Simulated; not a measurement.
# Sr5N4, a composed functional: a self-consistent calculation at fixed positions

Program: an electronic-structure code (development build), plane waves with its own PAW datasets. The system is an isolated atom, molecule or cluster in a periodic box.

## Input

Lengths are in Å, energies in eV and positions fractional. Keys for the starting density, mixing and convergence are left out.

```yaml
crystal:
  lattice:
    - [15.405309, 0.0, 0.0]
    - [0.0, 15.869626, 0.0]
    - [0.0, 0.0, 15.1526]
  atoms:
    - { symbol: Sr, position: [0.482280245, 0.472231051, 0.438804123] }
    - { symbol: Sr, position: [0.649283011, 0.45928613, 0.584586664] }
    - { symbol: "N", position: [0.502615759, 0.53534045, 0.581147676] }
    - { symbol: Sr, position: [0.42928085, 0.400462587, 0.643433912] }
    - { symbol: Sr, position: [0.571356027, 0.659544382, 0.501365585] }
    - { symbol: "N", position: [0.630005125, 0.397101605, 0.440719292] }
    - { symbol: Sr, position: [0.350716989, 0.601382149, 0.558816476] }
    - { symbol: "N", position: [0.408428149, 0.340455618, 0.499826726] }
    - { symbol: "N", position: [0.551441424, 0.598577158, 0.356566088] }
kpoints:
  mp_grid: { grid: [1, 1, 1], shift: [0.0, 0.0, 0.0] }
magnetization:
  spin_polarized: false
scf:
  occupations: { method: cold, width: 0.0128 }
  lower_state_search: "off"
hamiltonian:
  pseudopotentials: { kind: paw }
  xc: { exchange: r2scan, correlation: pbesol }
basis:
  ecutwfc: 500
```

## Result

- Free energy: -19339.7543 eV per cell, -2148.8616 eV per atom (its zero depends on the PAW datasets)
- Energy extrapolated to zero smearing: -19339.7543 eV per cell
- Valence electrons: 70
- k-points at the start of the run: 1
- Spin: not polarised

Electrons near each atom are the smooth valence density's integral over a sphere (radii in Å: Sr 1.40, N 1.02). The spheres may overlap, only waves up to 11 Å⁻¹ are summed, and the values aren't ionic charges.

| Atom | Electrons |
|---|---|
| Sr 1 | 8.20 |
| Sr 2 | 8.13 |
| N 3 | 4.73 |
| Sr 4 | 8.12 |
| Sr 5 | 8.12 |
| N 6 | 4.41 |
| Sr 7 | 8.00 |
| N 8 | 4.42 |
| N 9 | 4.41 |

Long-wave Fourier components of the smooth valence density, as its integral over the cell times exp(-iG·r), in electrons:

| h k l | d, Å | Re | Im |
|---|---|---|---|
| 0 1 0 | 15.870 | -55.1 | 0.52 |
| 1 0 0 | 15.405 | -55.8 | 1.56 |
| 0 0 1 | 15.153 | -58.7 | 8.03 |
| 1 1 0 | 11.054 | 43.2 | -2.73 |
| 1 -1 0 | 11.054 | 44.5 | -1.42 |
| 0 1 1 | 10.959 | 48.9 | -8.03 |
| 0 1 -1 | 10.959 | 42.6 | 5.81 |
| 1 0 1 | 10.803 | 50.9 | -6.49 |
| 1 0 -1 | 10.803 | 42.1 | 3.25 |
| 1 1 1 | 8.930 | -42.3 | 7.81 |
| 1 1 -1 | 8.930 | -29.9 | -1.67 |
| 1 -1 1 | 8.930 | -35.9 | 4.38 |
| 1 -1 -1 | 8.930 | -36.8 | -2.69 |
| 0 2 0 | 7.935 | 22.6 | 1.53 |

This state isn't known to be the ground state.
